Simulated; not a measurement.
# Cr2F8Sr2, a composed functional: a self-consistent calculation at fixed positions

Program: an electronic-structure code (development build), plane waves with its own PAW datasets. The cell is strained, with displaced atoms. It was generated, and needn't be a real material.

## Input

Lengths are in Å, energies in eV and positions fractional. Keys for the starting density, mixing and convergence are left out.

```yaml
crystal:
  lattice:
    - [-0.026442, 5.794911, -0.002533]
    - [5.709907, -0.026442, -0.002154]
    - [2.843805, 2.886673, -5.545828]
  atoms:
    - { symbol: Cr, position: [0.498047, 0.010633, 0.011036] }
    - { symbol: Cr, position: [0.984183, 0.495163, 0.995592] }
    - { symbol: F, position: [0.810212, 0.30847, 0.755228] }
    - { symbol: F, position: [0.27688, 0.435816, 0.757341] }
    - { symbol: F, position: [0.437858, 0.934918, 0.756862] }
    - { symbol: F, position: [0.921574, 0.790242, 0.771896] }
    - { symbol: F, position: [0.689011, 0.561202, 0.230918] }
    - { symbol: F, position: [0.181507, 0.694919, 0.254157] }
    - { symbol: F, position: [0.071669, 0.199332, 0.260099] }
    - { symbol: F, position: [0.549487, 0.069851, 0.249962] }
    - { symbol: Sr, position: [0.254939, 0.234012, 0.503125] }
    - { symbol: Sr, position: [0.760069, 0.765477, 0.508358] }
kpoints:
  mp_grid: { grid: [4, 4, 3], shift: [0.5, 0.5, 0.0] }
magnetization:
  spin_polarized: false
scf:
  occupations: { method: fermi_dirac }
  lower_state_search: "off"
hamiltonian:
  pseudopotentials: { kind: paw }
  xc: { exchange: b88, correlation: pbe }
basis:
  ecutwfc: 420
```

## Result

- Free energy: -20370.2549 eV per cell, -1697.5212 eV per atom (its zero depends on the PAW datasets)
- Energy extrapolated to zero smearing: -20369.7860 eV per cell
- Valence electrons: 104
- k-points at the start of the run: 24
- Spin: not polarised

Electrons near each atom are the smooth valence density's integral over a sphere (radii in Å: Cr 1.40, F 0.96, Sr 1.40). The spheres may overlap, only waves up to 11 Å⁻¹ are summed, and the values aren't ionic charges.

| Atom | Electrons |
|---|---|
| Cr 1 | 13.21 |
| Cr 2 | 13.40 |
| F 3 | 6.71 |
| F 4 | 6.72 |
| F 5 | 6.71 |
| F 6 | 6.74 |
| F 7 | 6.71 |
| F 8 | 6.70 |
| F 9 | 6.71 |
| F 10 | 6.73 |
| Sr 11 | 8.06 |
| Sr 12 | 8.02 |

Long-wave Fourier components of the smooth valence density, as its integral over the cell times exp(-iG·r), in electrons:

| h k l | d, Å | Re | Im |
|---|---|---|---|
| 0 0 1 | 5.543 | 11.0 | 0.00 |
| 1 0 1 | 5.137 | -1.72 | 4.50 |
| 1 0 0 | 5.134 | 1.16 | 0.47 |
| 0 1 1 | 5.078 | -2.97 | -1.45 |
| 0 1 0 | 5.075 | 0.34 | -1.28 |
| 1 -1 0 | 4.086 | -17.9 | -2.68 |
| 1 1 1 | 4.048 | -16.7 | -2.82 |
| 1 -1 1 | 3.289 | -31.3 | -2.34 |
| 1 -1 -1 | 3.289 | -27.2 | -1.77 |
| 1 1 2 | 3.271 | -28.4 | 1.22 |
| 1 1 0 | 3.268 | -33.1 | -0.63 |
| 1 0 2 | 3.117 | 1.20 | 5.51 |
| 1 0 -1 | 3.115 | 0.67 | 0.17 |
| 0 1 2 | 3.104 | 1.70 | -0.98 |

This state isn't known to be the ground state.
